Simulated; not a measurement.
# TeCu, r2SCAN: a self-consistent calculation at fixed positions

Program: an electronic-structure code (development build), plane waves with its own PAW datasets. The cell is a known structure type with other elements put in, at an estimated volume. It was generated, and needn't be a real material.

## Input

Lengths are in Å, energies in eV and positions fractional. Keys for the starting density, mixing and convergence are left out.

```yaml
crystal:
  lattice:
    - [4.099155, 0.0, 0.0]
    - [0.0, 4.099155, 0.0]
    - [0.0, 0.0, 5.090348]
  atoms:
    - { symbol: Te, position: [0.5, 0.5, 0.5] }
    - { symbol: Cu, position: [0.0, 0.0, 0.0] }
kpoints:
  mp_grid: { grid: [5, 5, 4], shift: [0.5, 0.5, 0.5] }
magnetization:
  spin_polarized: false
scf:
  occupations: { method: fermi_dirac }
  lower_state_search: "off"
hamiltonian:
  pseudopotentials: { kind: paw }
  xc: r2scan
basis:
  ecutwfc: 500
```

## Result

- Free energy: -13622.6255 eV per cell, -6811.3128 eV per atom (its zero depends on the PAW datasets)
- Energy extrapolated to zero smearing: -13622.5887 eV per cell
- Valence electrons: 35
- k-points at the start of the run: 12
- Spin: not polarised

Electrons near each atom are the smooth valence density's integral over a sphere (radii in Å: Te 1.40, Cu 1.40). The spheres may overlap, only waves up to 11 Å⁻¹ are summed, and the values aren't ionic charges.

| Atom | Electrons |
|---|---|
| Te 1 | 13.81 |
| Cu 2 | 17.71 |

Long-wave Fourier components of the smooth valence density, as its integral over the cell times exp(-iG·r), in electrons:

| h k l | d, Å | Re | Im |
|---|---|---|---|
| 0 0 1 | 5.090 | 4.08 | 0.00 |
| 0 1 0 | 4.099 | 4.48 | 0.00 |
| 1 0 0 | 4.099 | 4.48 | 0.00 |
| 0 1 1 | 3.193 | 24.7 | 0.00 |
| 0 1 -1 | 3.193 | 24.7 | 0.00 |
| 1 0 1 | 3.193 | 24.7 | 0.00 |
| 1 0 -1 | 3.193 | 24.7 | 0.00 |
| 1 1 0 | 2.898 | 23.4 | 0.00 |
| 1 -1 0 | 2.898 | 23.4 | 0.00 |
| 0 0 2 | 2.545 | 21.3 | 0.00 |
| 1 1 1 | 2.519 | 5.58 | 0.00 |
| 1 1 -1 | 2.519 | 5.58 | 0.00 |
| 1 -1 1 | 2.519 | 5.58 | 0.00 |
| 1 -1 -1 | 2.519 | 5.58 | 0.00 |

This state isn't known to be the ground state.
